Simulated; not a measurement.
# F6Ge2Cu2, r2SCAN: a self-consistent calculation at fixed positions

Program: an electronic-structure code (development build), plane waves with its own PAW datasets. The cell is a known structure type with other elements put in, then strained and with its atoms displaced. It was generated, and needn't be a real material.

## Input

Lengths are in Å, energies in eV and positions fractional. Keys for the starting density, mixing and convergence are left out.

```yaml
crystal:
  lattice:
    - [5.314507, -0.06954, -0.022797]
    - [-0.123144, 9.115263, -0.023217]
    - [-0.013916, -0.008003, 3.089108]
  atoms:
    - { symbol: F, position: [0.835586, 0.154811, 0.509986] }
    - { symbol: F, position: [0.190892, 0.664439, 0.523797] }
    - { symbol: F, position: [0.312131, 0.002031, 0.985142] }
    - { symbol: F, position: [0.681441, 0.501672, 0.972252] }
    - { symbol: Ge, position: [0.065804, 0.010041, 0.540892] }
    - { symbol: Ge, position: [0.952241, 0.506018, 0.527562] }
    - { symbol: Cu, position: [0.496633, 0.25367, 0.046461] }
    - { symbol: Cu, position: [0.506358, 0.740332, 0.014834] }
    - { symbol: F, position: [0.82204, 0.836141, 0.485247] }
    - { symbol: F, position: [0.181033, 0.327718, 0.463951] }
kpoints:
  mp_grid: { grid: [4, 2, 6], shift: [0.0, 0.5, 0.5] }
magnetization:
  spin_polarized: false
scf:
  occupations: { method: gaussian, width: 0.0896 }
  lower_state_search: "off"
hamiltonian:
  pseudopotentials: { kind: paw }
  xc: r2scan
basis:
  ecutwfc: 500
```

## Result

- Free energy: -26721.8767 eV per cell, -2672.1877 eV per atom (its zero depends on the PAW datasets)
- Energy extrapolated to zero smearing: -26721.8767 eV per cell
- Valence electrons: 108
- k-points at the start of the run: 24
- Spin: not polarised

Electrons near each atom are the smooth valence density's integral over a sphere (radii in Å: F 0.96, Ge 1.40, Cu 1.40). The spheres may overlap, only waves up to 11 Å⁻¹ are summed, and the values aren't ionic charges.

| Atom | Electrons |
|---|---|
| F 1 | 6.74 |
| F 2 | 6.71 |
| F 3 | 6.74 |
| F 4 | 6.71 |
| Ge 5 | 13.29 |
| Ge 6 | 12.91 |
| Cu 7 | 17.90 |
| Cu 8 | 17.92 |
| F 9 | 6.68 |
| F 10 | 6.69 |

Long-wave Fourier components of the smooth valence density, as its integral over the cell times exp(-iG·r), in electrons:

| h k l | d, Å | Re | Im |
|---|---|---|---|
| 0 1 0 | 9.113 | -0.84 | -0.33 |
| 1 0 0 | 5.313 | -5.91 | -1.56 |
| 1 -1 0 | 4.644 | 4.05 | -6.91 |
| 0 2 0 | 4.556 | -9.81 | -4.36 |
| 1 1 0 | 4.538 | 0.01 | -8.66 |
| 1 -2 0 | 3.505 | 41.1 | 0.77 |
| 1 2 0 | 3.414 | 39.5 | -1.13 |
| 0 0 1 | 3.089 | -1.18 | -0.71 |
| 0 3 0 | 3.038 | 3.69 | -0.68 |
| 0 1 -1 | 2.930 | 2.20 | 0.07 |
| 0 1 1 | 2.921 | -5.37 | 1.25 |
| 1 0 -1 | 2.681 | -56.2 | -6.65 |
| 1 -3 0 | 2.668 | -5.54 | -32.9 |
| 1 0 1 | 2.660 | -56.2 | 9.19 |

This state isn't known to be the ground state.
